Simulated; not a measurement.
# Nd2O2Cl2, PBE +U: a self-consistent calculation at fixed positions

Program: an electronic-structure code (development build), plane waves with its own PAW datasets. The cell is a known structure type with other elements put in, then strained and with its atoms displaced. It was generated, and needn't be a real material.

## Input

Lengths are in Å, energies in eV and positions fractional. Keys for the starting density, mixing and convergence are left out.

```yaml
crystal:
  lattice:
    - [3.902844, -0.020061, -0.026756]
    - [-0.020061, 4.011187, -0.000783]
    - [-0.050747, -0.001485, 7.229953]
  atoms:
    - { symbol: Nd, position: [0.007043, 0.505795, 0.155498], spin: 3.0 }
    - { symbol: Nd, position: [0.498154, 0.002216, 0.837414], spin: -3.0 }
    - { symbol: O, position: [0.00246, 0.997329, 0.99626] }
    - { symbol: O, position: [0.508412, 0.488549, 0.99952] }
    - { symbol: Cl, position: [0.006425, 0.507304, 0.646861] }
    - { symbol: Cl, position: [0.498364, 0.002072, 0.361903] }
kpoints:
  mp_grid: { grid: [5, 5, 3], shift: [0.5, 0.0, 0.0] }
magnetization:
  spin_polarized: true
scf:
  occupations: { method: methfessel_paxton, width: 0.0379 }
hamiltonian:
  pseudopotentials: { kind: paw }
  xc: pbe
  hubbard:
    projectors: all-electron-ortho-atomic
    sites: [{ species: Nd, l: f, u_eff: 4.5 }]
basis:
  ecutwfc: 420
```

## Result

- Free energy: -17967.6222 eV per cell, -2994.6037 eV per atom (its zero depends on the PAW datasets)
- Energy extrapolated to zero smearing: -17967.6222 eV per cell
- Valence electrons: 54
- k-points at the start of the run: 38
- Spin: collinear
- Total spin moment of the cell: about 0.0 μB

Electrons near each atom are the smooth valence density's integral over a sphere (radii in Å: Nd 1.40, O 0.95, Cl 1.28). The spheres may overlap, only waves up to 11 Å⁻¹ are summed, and the values aren't ionic charges. The spin moments are the program's own, from other spheres that don't overlap.

| Atom | Electrons | Spin moment, μB |
|---|---|---|
| Nd 1 | 11.57 | 2.85 |
| Nd 2 | 11.57 | -2.86 |
| O 3 | 5.77 | 0.00 |
| O 4 | 5.77 | 0.00 |
| Cl 5 | 6.24 | 0.01 |
| Cl 6 | 6.23 | -0.01 |

Long-wave Fourier components of the smooth valence density, as its integral over the cell times exp(-iG·r), in electrons:

| h k l | d, Å | Re | Im |
|---|---|---|---|
| 0 0 1 | 7.229 | 16.6 | 0.66 |
| 0 1 0 | 4.011 | 0.02 | 0.07 |
| 1 0 0 | 3.902 | -0.01 | -0.53 |
| 0 0 2 | 3.615 | 1.60 | 0.08 |
| 0 1 -1 | 3.508 | -0.58 | -6.66 |
| 0 1 1 | 3.507 | -0.35 | 6.14 |
| 1 0 -1 | 3.454 | 0.58 | 6.20 |
| 1 0 1 | 3.414 | 0.36 | -5.96 |
| 1 -1 0 | 2.811 | -9.68 | -0.88 |
| 1 1 0 | 2.783 | -9.41 | 0.86 |
| 0 1 -2 | 2.686 | -0.56 | -16.6 |
| 0 1 2 | 2.684 | 0.29 | 15.9 |
| 1 0 -2 | 2.670 | 0.40 | 16.1 |
| 1 0 2 | 2.634 | -0.11 | -15.1 |

This state isn't known to be the ground state. An open f shell has many self-consistent states, and a run often ends in a higher one.
